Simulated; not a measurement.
# BaPd2, PBE +U: a self-consistent calculation at fixed positions

Program: an electronic-structure code (development build), plane waves with its own PAW datasets. The cell is a known structure type with other elements put in, at an estimated volume. It was generated, and needn't be a real material.

## Input

Lengths are in Å, energies in eV and positions fractional. Keys for the starting density, mixing and convergence are left out.

```yaml
crystal:
  lattice:
    - [4.602491, 0.0, 0.0]
    - [-2.301245, 3.985878, 0.0]
    - [0.0, 0.0, 3.946224]
  atoms:
    - { symbol: Ba, position: [0.0, 0.0, 0.0] }
    - { symbol: Pd, position: [0.3333, 0.6667, 0.5] }
    - { symbol: Pd, position: [0.6666, 0.3333, 0.5] }
kpoints:
  mp_grid: { grid: [5, 5, 5], shift: [0.0, 0.0, 0.5] }
magnetization:
  spin_polarized: false
scf:
  occupations: { method: gaussian, width: 0.0203 }
  lower_state_search: "off"
hamiltonian:
  pseudopotentials: { kind: paw }
  xc: pbe
  hubbard:
    projectors: all-electron-ortho-atomic
    sites: [{ species: Pd, l: d, u_eff: 2.57 }]
basis:
  ecutwfc: 420
```

## Result

- Free energy: -19895.7236 eV per cell, -6631.9079 eV per atom (its zero depends on the PAW datasets)
- Energy extrapolated to zero smearing: -19895.7234 eV per cell
- Valence electrons: 46
- k-points at the start of the run: 27
- Spin: not polarised

Electrons near each atom are the smooth valence density's integral over a sphere (radii in Å: Ba 1.40, Pd 1.40). The spheres may overlap, only waves up to 11 Å⁻¹ are summed, and the values aren't ionic charges.

| Atom | Electrons |
|---|---|
| Ba 1 | 7.40 |
| Pd 2 | 17.33 |
| Pd 3 | 17.33 |

Eigenvalues of the Hubbard occupation matrices (for one spin):

- Pd 2 4d: 0.97 0.97 0.98 0.99 0.99
- Pd 3 4d: 0.97 0.97 0.98 0.99 0.99

Long-wave Fourier components of the smooth valence density, as the integral over the cell of the density times exp(-iG·r), in electrons:

| h k l | d, Å | Re | Im |
|---|---|---|---|
| 0 1 0 | 3.986 | -8.83 | 0.00 |
| 1 0 0 | 3.986 | -8.83 | 0.00 |
| 1 -1 0 | 3.986 | -8.83 | 0.00 |
| 0 0 1 | 3.946 | -22.7 | 0.00 |
| 0 1 1 | 2.804 | 14.0 | 0.00 |
| 0 1 -1 | 2.804 | 14.0 | 0.00 |
| 1 0 1 | 2.804 | 14.0 | 0.00 |
| 1 0 -1 | 2.804 | 14.0 | 0.00 |
| 1 -1 1 | 2.804 | 14.0 | 0.00 |
| 1 -1 -1 | 2.804 | 14.0 | 0.00 |
| 1 1 0 | 2.301 | 19.8 | 0.01 |
| 1 -2 0 | 2.301 | 19.8 | 0.01 |
| 2 -1 0 | 2.301 | 19.8 | 0.01 |
| 0 2 0 | 1.993 | -6.45 | 0.00 |

This state isn't known to be the ground state.
